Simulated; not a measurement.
# Co2Cl2O2, r2SCAN +U: a self-consistent calculation at fixed positions

Program: an electronic-structure code (development build), plane waves with its own PAW datasets. The cell is a known structure type with other elements put in, at an estimated volume. It was generated, and needn't be a real material.

## Input

Lengths are in Å, energies in eV and positions fractional. Keys for the starting density, mixing and convergence are left out.

```yaml
crystal:
  lattice:
    - [3.72716981, 0.0, 0.0]
    - [0.0, 7.60342538, 0.0]
    - [0.0, 0.0, 3.27990956]
  atoms:
    - { symbol: Co, position: [0.0, 0.097, 0.5], spin: 3.0 }
    - { symbol: Co, position: [0.5, 0.903, 0.0], spin: 3.0 }
    - { symbol: Cl, position: [0.0, 0.305, 0.0] }
    - { symbol: Cl, position: [0.5, 0.695, 0.5] }
    - { symbol: O, position: [0.0, 0.917, 0.0] }
    - { symbol: O, position: [0.5, 0.083, 0.5] }
kpoints:
  mp_grid: { grid: [5, 3, 6], shift: [0.0, 0.5, 0.5] }
magnetization:
  spin_polarized: true
scf:
  occupations: { method: gaussian, width: 0.0275 }
hamiltonian:
  pseudopotentials: { kind: paw }
  xc: r2scan
  hubbard:
    projectors: all-electron-ortho-atomic
    sites: [{ species: Co, l: d, u_eff: 4.87 }]
basis:
  ecutwfc: 500
```

## Result

- Free energy: -13563.7821 eV per cell, -2260.6303 eV per atom (its zero depends on the PAW datasets)
- Energy extrapolated to zero smearing: -13563.7813 eV per cell
- Valence electrons: 60
- k-points at the start of the run: 45 (the crystal's symmetry wasn't imposed)
- Spin: collinear
- Total spin moment of the cell: about 4.0 μB

Electrons near each atom are the smooth valence density's integral over a sphere (radii in Å: Co 1.39, Cl 1.28, O 0.95). The spheres may overlap, only waves up to 11 Å⁻¹ are summed, and the values aren't ionic charges. The spin moments are the program's own, from other spheres that don't overlap.

| Atom | Electrons | Spin moment, μB |
|---|---|---|
| Co 1 | 17.08 | 2.18 |
| Co 2 | 17.08 | 2.18 |
| Cl 3 | 6.24 | -0.13 |
| Cl 4 | 6.24 | -0.13 |
| O 5 | 5.72 | -0.22 |
| O 6 | 5.72 | -0.22 |

Long-wave Fourier components of the smooth valence density, as its integral over the cell times exp(-iG·r), in electrons:

| h k l | d, Å | Re | Im |
|---|---|---|---|
| 0 1 0 | 7.603 | 31.8 | 0.00 |
| 0 2 0 | 3.802 | 7.37 | 0.00 |
| 1 1 0 | 3.347 | 0.00 | -17.6 |
| 1 -1 0 | 3.347 | 0.00 | 17.6 |
| 0 1 1 | 3.012 | 0.00 | 11.9 |
| 0 1 -1 | 3.012 | 0.00 | 11.9 |
| 1 2 0 | 2.662 | 0.00 | -11.3 |
| 1 -2 0 | 2.662 | 0.00 | 11.3 |
| 0 3 0 | 2.534 | -1.29 | 0.00 |
| 0 2 1 | 2.483 | 0.00 | 30.7 |
| 0 2 -1 | 2.483 | 0.00 | 30.7 |
| 1 0 1 | 2.462 | -9.59 | 0.00 |
| 1 0 -1 | 2.462 | -9.59 | 0.00 |
| 1 1 1 | 2.342 | -12.7 | 0.00 |

This state isn't known to be the ground state.
